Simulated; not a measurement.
# P6N8, PBE: a self-consistent calculation at fixed positions

Program: an electronic-structure code (development build), plane waves with its own PAW datasets. The cell is a known structure type with other elements put in, at an estimated volume. It was generated, and needn't be a real material.

## Input

Lengths are in Å, energies in eV and positions fractional. Keys for the starting density, mixing and convergence are left out.

```yaml
crystal:
  lattice:
    - [0.0, 3.970319, 3.970319]
    - [3.970319, 0.0, 3.970319]
    - [3.970319, 3.970319, 0.0]
  atoms:
    - { symbol: P, position: [0.625, 0.625, 0.625] }
    - { symbol: P, position: [0.125, 0.625, 0.625] }
    - { symbol: P, position: [0.625, 0.625, 0.125] }
    - { symbol: P, position: [0.625, 0.125, 0.625] }
    - { symbol: "N", position: [0.3808, 0.3808, 0.3808] }
    - { symbol: "N", position: [0.3924, 0.8692, 0.8692] }
    - { symbol: "N", position: [0.3808, 0.3808, 0.8576] }
    - { symbol: "N", position: [0.8692, 0.3924, 0.8692] }
    - { symbol: "N", position: [0.8576, 0.3808, 0.3808] }
    - { symbol: "N", position: [0.8692, 0.8692, 0.8692] }
    - { symbol: "N", position: [0.3808, 0.8576, 0.3808] }
    - { symbol: "N", position: [0.8692, 0.8692, 0.3924] }
    - { symbol: P, position: [0.0, 0.0, 0.0] }
    - { symbol: P, position: [0.25, 0.25, 0.25] }
kpoints:
  mp_grid: { grid: [4, 4, 4], shift: [0.0, 0.0, 0.0] }
magnetization:
  spin_polarized: false
scf:
  occupations: { method: fermi_dirac }
  lower_state_search: "off"
hamiltonian:
  pseudopotentials: { kind: paw }
  xc: pbe
basis:
  ecutwfc: 420
```

## Result

- Free energy: -7597.0879 eV per cell, -542.6491 eV per atom (its zero depends on the PAW datasets)
- Energy extrapolated to zero smearing: -7596.9946 eV per cell
- Valence electrons: 70
- k-points at the start of the run: 8
- Spin: not polarised

Electrons near each atom are the smooth valence density's integral over a sphere (radii in Å: P 1.39, N 1.02). The spheres may overlap, only waves up to 11 Å⁻¹ are summed, and the values aren't ionic charges.

| Atom | Electrons |
|---|---|
| P 1 | 5.89 |
| P 2 | 5.89 |
| P 3 | 5.89 |
| P 4 | 5.89 |
| N 5 | 5.12 |
| N 6 | 5.12 |
| N 7 | 5.12 |
| N 8 | 5.12 |
| N 9 | 5.12 |
| N 10 | 5.12 |
| N 11 | 5.12 |
| N 12 | 5.12 |
| P 13 | 6.03 |
| P 14 | 6.03 |

Long-wave Fourier components of the smooth valence density, as its integral over the cell times exp(-iG·r), in electrons:

| h k l | d, Å | Re | Im |
|---|---|---|---|
| 0 0 1 | 4.585 | -2.56 | 2.56 |
| 0 1 0 | 4.585 | -2.56 | 2.56 |
| 1 0 0 | 4.585 | -2.56 | 2.56 |
| 1 1 1 | 4.585 | -2.56 | -2.56 |
| 0 1 -1 | 2.807 | 2.86 | 0.00 |
| 1 0 -1 | 2.807 | 2.86 | 0.00 |
| 1 1 2 | 2.807 | 2.86 | 0.00 |
| 1 2 1 | 2.807 | 2.86 | 0.00 |
| 1 -1 0 | 2.807 | 2.86 | 0.00 |
| 2 1 1 | 2.807 | 2.86 | 0.00 |
| 0 1 2 | 2.394 | 1.81 | 1.81 |
| 0 2 1 | 2.394 | 1.81 | 1.81 |
| 1 0 2 | 2.394 | 1.81 | 1.81 |
| 1 1 -1 | 2.394 | 1.81 | -1.81 |

This state isn't known to be the ground state.
